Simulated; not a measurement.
# Pr2O12C6H6, a composed functional +U: a self-consistent calculation at fixed positions

Program: an electronic-structure code (development build), plane waves with its own PAW datasets. The cell is a slab in vacuum. It was generated, and needn't be a real material.

## Input

Lengths are in Å, energies in eV and positions fractional. Keys for the starting density, mixing and convergence are left out.

```yaml
crystal:
  lattice:
    - [6.17001, 0.0, 0.0]
    - [-2.766658, -5.749224, 0.0]
    - [0.0, 0.0, 23.89268773]
  atoms:
    - { symbol: Pr, position: [0.114279, 0.107519, 0.42331856], spin: 1.4 }
    - { symbol: Pr, position: [0.328672, 0.290918, 0.58261501], spin: -1.4 }
    - { symbol: O, position: [0.489834, 0.073018, 0.40689236] }
    - { symbol: O, position: [0.714502, 0.27872, 0.56276984] }
    - { symbol: O, position: [0.774275, 0.767529, 0.47132406] }
    - { symbol: O, position: [0.986757, 0.94871, 0.62958437] }
    - { symbol: O, position: [0.084987, 0.474276, 0.40334596] }
    - { symbol: O, position: [0.296237, 0.681408, 0.5665841] }
    - { symbol: O, position: [0.756737, 0.019213, 0.35756368] }
    - { symbol: O, position: [0.997201, 0.223988, 0.51591678] }
    - { symbol: O, position: [0.450979, 0.426737, 0.47467747] }
    - { symbol: O, position: [0.662008, 0.624288, 0.63412858] }
    - { symbol: O, position: [0.02205, 0.760678, 0.35575738] }
    - { symbol: O, position: [0.243341, 0.960118, 0.51728388] }
    - { symbol: C, position: [0.573741, 0.026329, 0.36082182] }
    - { symbol: C, position: [0.79039, 0.230192, 0.51745832] }
    - { symbol: C, position: [0.610185, 0.591218, 0.44895007] }
    - { symbol: C, position: [0.83035, 0.793002, 0.60808631] }
    - { symbol: C, position: [0.016206, 0.559245, 0.36521571] }
    - { symbol: C, position: [0.242019, 0.763675, 0.52207181] }
    - { symbol: H, position: [0.674928, 0.179838, 0.48461707] }
    - { symbol: H, position: [0.903056, 0.380241, 0.64424262] }
    - { symbol: H, position: [0.610369, 0.604495, 0.4026587] }
    - { symbol: H, position: [0.825431, 0.802513, 0.56211042] }
    - { symbol: H, position: [0.189906, 0.655343, 0.48594458] }
    - { symbol: H, position: [0.411924, 0.868277, 0.64211094] }
  symmetry: { detect: false, time_reversal: true }
kpoints:
  mp_grid: { grid: [3, 3, 1], shift: [0.0, 0.0, 0.0] }
magnetization:
  spin_polarized: true
scf:
  occupations: { method: cold, width: 0.0377 }
hamiltonian:
  pseudopotentials: { kind: paw }
  xc: { exchange: pbe, correlation: lyp }
  hubbard:
    projectors: all-electron-ortho-atomic
    sites: [{ species: Pr, l: f, u_eff: 2.67 }]
efield:
  axis: 3
  dipole_correction: true
  amplitude: -0.157
basis:
  ecutwfc: 420
```

## Result

- Free energy: -22272.5323 eV per cell, -856.6359 eV per atom (its zero depends on the PAW datasets)
- Energy extrapolated to zero smearing: -22272.5323 eV per cell
- Valence electrons: 128
- k-points at the start of the run: 5
- Spin: collinear
- Total spin moment of the cell: about 0.0 μB

Electrons near each atom are the smooth valence density's integral over a sphere (radii in Å: Pr 1.40, O 0.95, C 1.06, H 0.66). The spheres may overlap, only waves up to 11 Å⁻¹ are summed, and the values aren't ionic charges. The spin moments are the program's own, from other spheres that don't overlap.

| Atom | Electrons | Spin moment, μB |
|---|---|---|
| Pr 1 | 10.24 | 1.97 |
| Pr 2 | 10.18 | -1.93 |
| O 3 | 5.88 | -0.11 |
| O 4 | 5.92 | 0.03 |
| O 5 | 5.95 | 0.00 |
| O 6 | 6.11 | 0.00 |
| O 7 | 5.98 | 0.08 |
| O 8 | 5.87 | -0.04 |
| O 9 | 6.09 | -0.08 |
| O 10 | 5.95 | 0.00 |
| O 11 | 6.01 | 0.00 |
| O 12 | 5.90 | 0.01 |
| O 13 | 5.84 | 0.08 |
| O 14 | 5.99 | 0.00 |
| C 15 | 5.53 | -0.14 |
| C 16 | 5.46 | 0.00 |
| C 17 | 5.61 | 0.00 |
| C 18 | 5.92 | 0.00 |
| C 19 | 5.20 | 0.15 |
| C 20 | 5.47 | 0.00 |
| H 21 | 0.98 | 0.00 |
| H 22 | 0.46 | 0.67 |
| H 23 | 0.86 | 0.00 |
| H 24 | 0.89 | 0.00 |
| H 25 | 0.92 | 0.00 |
| H 26 | 0.46 | -0.62 |

Long-wave Fourier components of the smooth valence density, as its integral over the cell times exp(-iG·r), in electrons:

| h k l | d, Å | Re | Im |
|---|---|---|---|
| 0 0 1 | 23.893 | -107 | -5.43 |
| 0 0 2 | 11.946 | 56.8 | 5.95 |
| 0 0 3 | 7.964 | -5.71 | -0.92 |
| 0 0 4 | 5.973 | -22.1 | -5.66 |
| 0 1 0 | 5.749 | 9.01 | -2.56 |
| 0 1 1 | 5.590 | -6.73 | -1.24 |
| 0 1 -1 | 5.590 | -5.66 | 11.4 |
| 1 0 0 | 5.560 | 8.83 | -2.05 |
| 1 0 1 | 5.415 | -5.26 | -1.00 |
| 1 0 -1 | 5.415 | -6.14 | 9.97 |
| 1 -1 0 | 5.309 | 13.1 | -3.96 |
| 1 -1 1 | 5.183 | -8.95 | 14.7 |
| 1 -1 -1 | 5.183 | -14.0 | -8.78 |
| 0 1 2 | 5.181 | 0.67 | -1.58 |

This state isn't known to be the ground state. An open f shell has many self-consistent states, and a run often ends in a higher one.
